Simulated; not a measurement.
# Lu2Ru2, PBE with spin-orbit coupling: a self-consistent calculation at fixed positions

Program: an electronic-structure code (development build), plane waves with its own PAW datasets. The cell is a known structure type with other elements put in, at an estimated volume. It was generated, and needn't be a real material.

## Input

Lengths are in Å, energies in eV and positions fractional. Keys for the starting density, mixing and convergence are left out.

```yaml
crystal:
  lattice:
    - [4.384551, 0.0, 0.0]
    - [-2.192275, 3.797134, 0.0]
    - [0.0, 0.0, 5.483165]
  atoms:
    - { symbol: Lu, position: [0.3333, 0.6667, 0.25] }
    - { symbol: Lu, position: [0.6666, 0.3333, 0.75] }
    - { symbol: Ru, position: [0.0, 0.0, 0.0] }
    - { symbol: Ru, position: [0.0, 0.0, 0.5] }
kpoints:
  mp_grid: { grid: [5, 5, 4], shift: [0.0, 0.0, 0.5] }
magnetization:
  noncollinear: true
  spin_orbit: true
scf:
  occupations: { method: fermi_dirac }
hamiltonian:
  pseudopotentials: { kind: paw_fr }
  xc: pbe
basis:
  ecutwfc: 420
```

## Result

- Free energy: -41260.0458 eV per cell, -10315.0115 eV per atom (its zero depends on the PAW datasets)
- Energy extrapolated to zero smearing: -41259.9996 eV per cell
- Valence electrons: 82
- k-points at the start of the run: 18
- Spin: spinor wavefunctions, with every site's spin moment under 0.01 μB

Electrons near each atom are the smooth valence density's integral over a sphere (radii in Å: Lu 1.40, Ru 1.40). The spheres may overlap, only waves up to 11 Å⁻¹ are summed, and the values aren't ionic charges.

| Atom | Electrons |
|---|---|
| Lu 1 | 22.95 |
| Lu 2 | 22.95 |
| Ru 3 | 15.15 |
| Ru 4 | 15.15 |

Long-wave Fourier components of the smooth valence density, as the integral over the cell of the density times exp(-iG·r), in electrons:

| h k l | d, Å | Re | Im |
|---|---|---|---|
| 0 1 0 | 3.797 | 3.85 | 0.00 |
| 1 -1 0 | 3.797 | 3.84 | -0.01 |
| 1 0 0 | 3.797 | 3.84 | -0.01 |
| 0 1 1 | 3.122 | 30.4 | 0.00 |
| 0 1 -1 | 3.122 | -30.4 | 0.00 |
| 1 -1 1 | 3.122 | 30.4 | 0.01 |
| 1 -1 -1 | 3.122 | -30.4 | -0.01 |
| 1 0 1 | 3.122 | -30.4 | -0.01 |
| 1 0 -1 | 3.122 | 30.4 | 0.01 |
| 0 0 2 | 2.742 | -14.9 | 0.00 |
| 0 1 2 | 2.223 | 27.5 | 0.00 |
| 0 1 -2 | 2.223 | 27.5 | 0.00 |
| 1 -1 2 | 2.223 | 27.5 | 0.00 |
| 1 -1 -2 | 2.223 | 27.5 | 0.00 |

This state isn't known to be the ground state.
